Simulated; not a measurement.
# Sn2I2Co2, HSE06: a self-consistent calculation at fixed positions

Program: an electronic-structure code (development build), plane waves with its own PAW datasets. The cell is a known structure type with other elements put in, then strained and with its atoms displaced. It was generated, and needn't be a real material.

## Input

Lengths are in Å, energies in eV and positions fractional. Keys for the starting density, mixing and convergence are left out.

```yaml
crystal:
  lattice:
    - [2.508988, 4.227668, -0.060731]
    - [-2.326995, 4.122595, -0.137864]
    - [0.097503, -0.144938, 5.98936]
  atoms:
    - { symbol: Sn, position: [0.419825, 0.287587, 0.262445] }
    - { symbol: Sn, position: [0.66789, 0.66599, 0.719356] }
    - { symbol: I, position: [0.34001, 0.361999, 0.774863] }
    - { symbol: I, position: [0.667976, 0.675969, 0.296753] }
    - { symbol: Co, position: [0.993805, 0.008014, 0.986834] }
    - { symbol: Co, position: [0.011484, 0.019599, 0.5084] }
kpoints:
  mp_grid: { grid: [3, 3, 2], shift: [0, 0, 0] }
magnetization:
  spin_polarized: false
scf:
  occupations: { method: fermi_dirac }
hamiltonian:
  pseudopotentials: { kind: paw }
  xc: hse06
basis:
  ecutwfc: 420
```

## Result

The hybrid ran on the mesh above. Its free energy and density were then corrected to a 4×5×3 mesh, by adding the change that a PBE run showed between the two meshes.

- Free energy: -37328.2571 eV per cell, -6221.3762 eV per atom (its zero depends on the PAW datasets)
- Valence electrons: 96
- k-points at the start of the run: 10
- Spin: not polarised

Electrons near each atom are the smooth valence density's integral over a sphere (radii in Å: Sn 1.40, I 1.40, Co 1.39). The spheres may overlap, only waves up to 11 Å⁻¹ are summed, and the values aren't ionic charges.

| Atom | Electrons |
|---|---|
| Sn 1 | 12.42 |
| Sn 2 | 12.48 |
| I 3 | 15.22 |
| I 4 | 15.35 |
| Co 5 | 16.22 |
| Co 6 | 16.36 |

Long-wave Fourier components of the smooth valence density, as its integral over the cell times exp(-iG·r), in electrons:

| h k l | d, Å | Re | Im |
|---|---|---|---|
| 0 0 1 | 5.982 | -5.20 | 2.40 |
| 1 0 0 | 4.263 | 1.86 | 3.87 |
| 1 1 0 | 4.168 | 10.1 | -0.35 |
| 0 1 0 | 4.101 | 7.54 | -2.00 |
| 1 1 -1 | 3.501 | 5.44 | 5.27 |
| 1 0 1 | 3.479 | 8.67 | 0.74 |
| 0 1 -1 | 3.469 | -0.25 | -1.15 |
| 1 0 -1 | 3.464 | -4.44 | -8.71 |
| 1 1 1 | 3.344 | -0.36 | 9.91 |
| 0 1 1 | 3.302 | 3.00 | -6.61 |
| 0 0 2 | 2.991 | -8.41 | 7.63 |
| 1 1 -2 | 2.489 | 35.5 | -3.46 |
| 0 1 -2 | 2.480 | 34.4 | 0.99 |
| 2 1 0 | 2.457 | 49.8 | -10.3 |

This state isn't known to be the ground state.
